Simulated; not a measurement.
# AlNSc3, PBEsol: a self-consistent calculation at fixed positions

Program: an electronic-structure code (development build), plane waves with its own PAW datasets. The cell is a known structure type with other elements put in, at an estimated volume. It was generated, and needn't be a real material.

## Input

Lengths are in Å, energies in eV and positions fractional. Keys for the starting density, mixing and convergence are left out.

```yaml
crystal:
  lattice:
    - [4.282786, 0.0, 0.0]
    - [0.0, 4.282786, 0.0]
    - [0.0, 0.0, 4.282786]
  atoms:
    - { symbol: Al, position: [0.0, 0.0, 0.0] }
    - { symbol: "N", position: [0.5, 0.5, 0.5] }
    - { symbol: Sc, position: [0.5, 0.5, 0.0] }
    - { symbol: Sc, position: [0.0, 0.5, 0.5] }
    - { symbol: Sc, position: [0.5, 0.0, 0.5] }
kpoints:
  mp_grid: { grid: [4, 4, 4], shift: [0.5, 0.5, 0.5] }
magnetization:
  spin_polarized: false
scf:
  occupations: { method: fermi_dirac, width: 0.1338 }
  lower_state_search: "off"
hamiltonian:
  pseudopotentials: { kind: paw }
  xc: pbesol
basis:
  ecutwfc: 420
```

## Result

- Free energy: -7242.8769 eV per cell, -1448.5754 eV per atom (its zero depends on the PAW datasets)
- Energy extrapolated to zero smearing: -7242.8072 eV per cell
- Valence electrons: 41
- k-points at the start of the run: 4
- Spin: not polarised

Electrons near each atom are the smooth valence density's integral over a sphere (radii in Å: Al 1.40, N 1.02, Sc 1.40). The spheres may overlap, only waves up to 11 Å⁻¹ are summed, and the values aren't ionic charges.

| Atom | Electrons |
|---|---|
| Al 1 | 2.17 |
| N 2 | 5.04 |
| Sc 3 | 9.92 |
| Sc 4 | 9.92 |
| Sc 5 | 9.92 |

Long-wave Fourier components of the smooth valence density, as its integral over the cell times exp(-iG·r), in electrons:

| h k l | d, Å | Re | Im |
|---|---|---|---|
| 0 0 1 | 4.283 | -10.9 | 0.00 |
| 0 1 0 | 4.283 | -10.9 | 0.00 |
| 1 0 0 | 4.283 | -10.9 | 0.00 |
| 0 1 1 | 3.028 | -2.35 | 0.00 |
| 0 1 -1 | 3.028 | -2.35 | 0.00 |
| 1 0 1 | 3.028 | -2.35 | 0.00 |
| 1 0 -1 | 3.028 | -2.35 | 0.00 |
| 1 1 0 | 3.028 | -2.35 | 0.00 |
| 1 -1 0 | 3.028 | -2.35 | 0.00 |
| 1 1 1 | 2.473 | 13.0 | 0.00 |
| 1 1 -1 | 2.473 | 13.0 | 0.00 |
| 1 -1 1 | 2.473 | 13.0 | 0.00 |
| 1 -1 -1 | 2.473 | 13.0 | 0.00 |
| 0 0 2 | 2.141 | 15.7 | 0.00 |

This state isn't known to be the ground state.
